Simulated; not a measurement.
# Cd3N6Br6, a composed functional: a self-consistent calculation at fixed positions

Program: an electronic-structure code (development build), plane waves with its own PAW datasets. The cell is a slab in vacuum. It was generated, and needn't be a real material.

## Input

Lengths are in Å, energies in eV and positions fractional. Keys for the starting density, mixing and convergence are left out.

```yaml
crystal:
  lattice:
    - [13.804819, 0.0, 0.0]
    - [-0.045052, -4.227328, 0.0]
    - [0.0, 0.0, 23.8455893]
  atoms:
    - { symbol: Cd, position: [0.804586, 0.027128, 0.3836484] }
    - { symbol: Cd, position: [0.385711, 0.001863, 0.49926584] }
    - { symbol: Cd, position: [0.001856, 0.988492, 0.61293388] }
    - { symbol: "N", position: [0.443918, 0.012889, 0.4129855] }
    - { symbol: "N", position: [0.039311, 0.989464, 0.53417548] }
    - { symbol: "N", position: [0.652576, 0.994481, 0.63997661] }
    - { symbol: "N", position: [0.146165, 0.98659, 0.35646005] }
    - { symbol: "N", position: [0.745777, 0.016999, 0.47286019] }
    - { symbol: "N", position: [0.341735, 0.006402, 0.58861891] }
    - { symbol: Br, position: [0.949732, 0.531433, 0.41363559] }
    - { symbol: Br, position: [0.536623, 0.499734, 0.52098219] }
    - { symbol: Br, position: [0.136912, 0.536719, 0.64353995] }
    - { symbol: Br, position: [0.664402, 0.51397, 0.36061801] }
    - { symbol: Br, position: [0.255788, 0.48905, 0.46976665] }
    - { symbol: Br, position: [0.84817, 0.522751, 0.5809791] }
kpoints:
  mp_grid: { grid: [2, 4, 1], shift: [0.0, 0.0, 0.0] }
magnetization:
  spin_polarized: false
scf:
  occupations: { method: fermi_dirac }
  lower_state_search: "off"
hamiltonian:
  pseudopotentials: { kind: paw }
  xc: { exchange: r2scan, correlation: pbe }
efield:
  axis: 3
  dipole_correction: true
basis:
  ecutwfc: 500
```

## Result

- Free energy: -43824.9706 eV per cell, -2921.6647 eV per atom (its zero depends on the PAW datasets)
- Energy extrapolated to zero smearing: -43824.0792 eV per cell
- Valence electrons: 132
- k-points at the start of the run: 6
- Spin: not polarised

Electrons near each atom are the smooth valence density's integral over a sphere (radii in Å: Cd 1.40, N 1.02, Br 1.40). The spheres may overlap, only waves up to 11 Å⁻¹ are summed, and the values aren't ionic charges.

| Atom | Electrons |
|---|---|
| Cd 1 | 18.44 |
| Cd 2 | 18.62 |
| Cd 3 | 18.71 |
| N 4 | 4.14 |
| N 5 | 4.29 |
| N 6 | 3.99 |
| N 7 | 3.99 |
| N 8 | 4.12 |
| N 9 | 4.15 |
| Br 10 | 5.93 |
| Br 11 | 5.88 |
| Br 12 | 5.98 |
| Br 13 | 5.97 |
| Br 14 | 5.93 |
| Br 15 | 5.89 |

Long-wave Fourier components of the smooth valence density, as its integral over the cell times exp(-iG·r), in electrons:

| h k l | d, Å | Re | Im |
|---|---|---|---|
| 0 0 1 | 23.846 | -108 | -0.71 |
| 1 0 0 | 13.804 | 13.2 | 6.29 |
| 1 0 1 | 11.947 | 7.86 | 8.10 |
| 1 0 -1 | 11.947 | -19.7 | -11.2 |
| 0 0 2 | 11.923 | 52.2 | 0.83 |
| 1 0 2 | 9.023 | -30.7 | -24.1 |
| 1 0 -2 | 9.023 | 7.58 | 4.01 |
| 0 0 3 | 7.949 | 3.43 | -0.19 |
| 2 0 0 | 6.902 | 3.38 | 20.7 |
| 1 0 3 | 6.888 | 42.8 | 33.6 |
| 1 0 -3 | 6.888 | 15.9 | 10.5 |
| 2 0 1 | 6.630 | 3.32 | -3.63 |
| 2 0 -1 | 6.630 | -12.0 | -42.3 |
| 2 0 2 | 5.973 | -5.30 | -2.67 |

This state isn't known to be the ground state.
